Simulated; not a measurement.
# Cu4Sn5Sm2, PBE: a self-consistent calculation at fixed positions

Program: an electronic-structure code (development build), plane waves with its own PAW datasets. The cell is strained, with displaced atoms. It was generated, and needn't be a real material.

## Input

Lengths are in Å, energies in eV and positions fractional. Keys for the starting density, mixing and convergence are left out.

```yaml
crystal:
  lattice:
    - [0.003601, 4.353371, -0.006998]
    - [4.36585, 0.003601, -0.00032]
    - [2.185631, 2.198285, -12.317382]
  atoms:
    - { symbol: Cu, position: [0.445125, 0.444102, 0.109165] }
    - { symbol: Sn, position: [0.152297, 0.140534, 0.699686] }
    - { symbol: Cu, position: [0.534997, 0.54686, 0.918761] }
    - { symbol: Sm, position: [0.678088, 0.687486, 0.631229] }
    - { symbol: Sm, position: [0.000431, 0.998338, 0.999701] }
    - { symbol: Sn, position: [0.287058, 0.790223, 0.422842] }
    - { symbol: Sn, position: [0.80412, 0.287957, 0.42336] }
    - { symbol: Sn, position: [0.397983, 0.90396, 0.197634] }
    - { symbol: Sn, position: [0.892484, 0.41307, 0.198692] }
    - { symbol: Cu, position: [0.096743, 0.600976, 0.805782] }
    - { symbol: Cu, position: [0.5902, 0.086448, 0.809644] }
kpoints:
  mp_grid: { grid: [4, 4, 2], shift: [0.5, 0.5, 0.0] }
magnetization:
  spin_polarized: false
scf:
  occupations: { method: fermi_dirac }
  lower_state_search: "off"
hamiltonian:
  pseudopotentials: { kind: paw }
  xc: pbe
basis:
  ecutwfc: 420
```

## Result

- Free energy: -73103.6671 eV per cell, -6645.7879 eV per atom (its zero depends on the PAW datasets)
- Energy extrapolated to zero smearing: -73102.8261 eV per cell
- Valence electrons: 178
- k-points at the start of the run: 16
- Spin: not polarised

Electrons near each atom are the smooth valence density's integral over a sphere (radii in Å: Cu 1.40, Sn 1.40, Sm 1.40). The spheres may overlap, only waves up to 11 Å⁻¹ are summed, and the values aren't ionic charges.

| Atom | Electrons |
|---|---|
| Cu 1 | 19.08 |
| Sn 2 | 12.50 |
| Cu 3 | 18.55 |
| Sm 4 | 13.73 |
| Sm 5 | 13.68 |
| Sn 6 | 12.27 |
| Sn 7 | 12.29 |
| Sn 8 | 12.49 |
| Sn 9 | 12.49 |
| Cu 10 | 18.64 |
| Cu 11 | 18.63 |

Long-wave Fourier components of the smooth valence density, as the integral over the cell of the density times exp(-iG·r), in electrons:

| h k l | d, Å | Re | Im |
|---|---|---|---|
| 0 0 1 | 12.314 | 29.4 | 18.2 |
| 0 0 2 | 6.157 | -16.5 | 5.94 |
| 0 1 1 | 4.299 | -19.9 | 1.90 |
| 0 1 0 | 4.299 | -17.0 | 3.41 |
| 1 0 1 | 4.289 | -18.7 | -1.66 |
| 1 0 0 | 4.285 | -18.8 | -0.91 |
| 0 0 3 | 4.105 | -27.1 | -21.1 |
| 0 1 2 | 3.855 | -9.14 | 8.50 |
| 0 1 -1 | 3.854 | -6.65 | -9.80 |
| 1 0 2 | 3.851 | -7.33 | 9.81 |
| 1 0 -1 | 3.841 | -11.0 | -8.20 |
| 0 1 3 | 3.267 | -1.18 | -4.32 |
| 1 0 3 | 3.267 | -1.31 | -5.86 |
| 0 1 -2 | 3.267 | -0.66 | 1.61 |

This state isn't known to be the ground state. Spin polarisation was switched off, and a magnetic state may lie much lower.
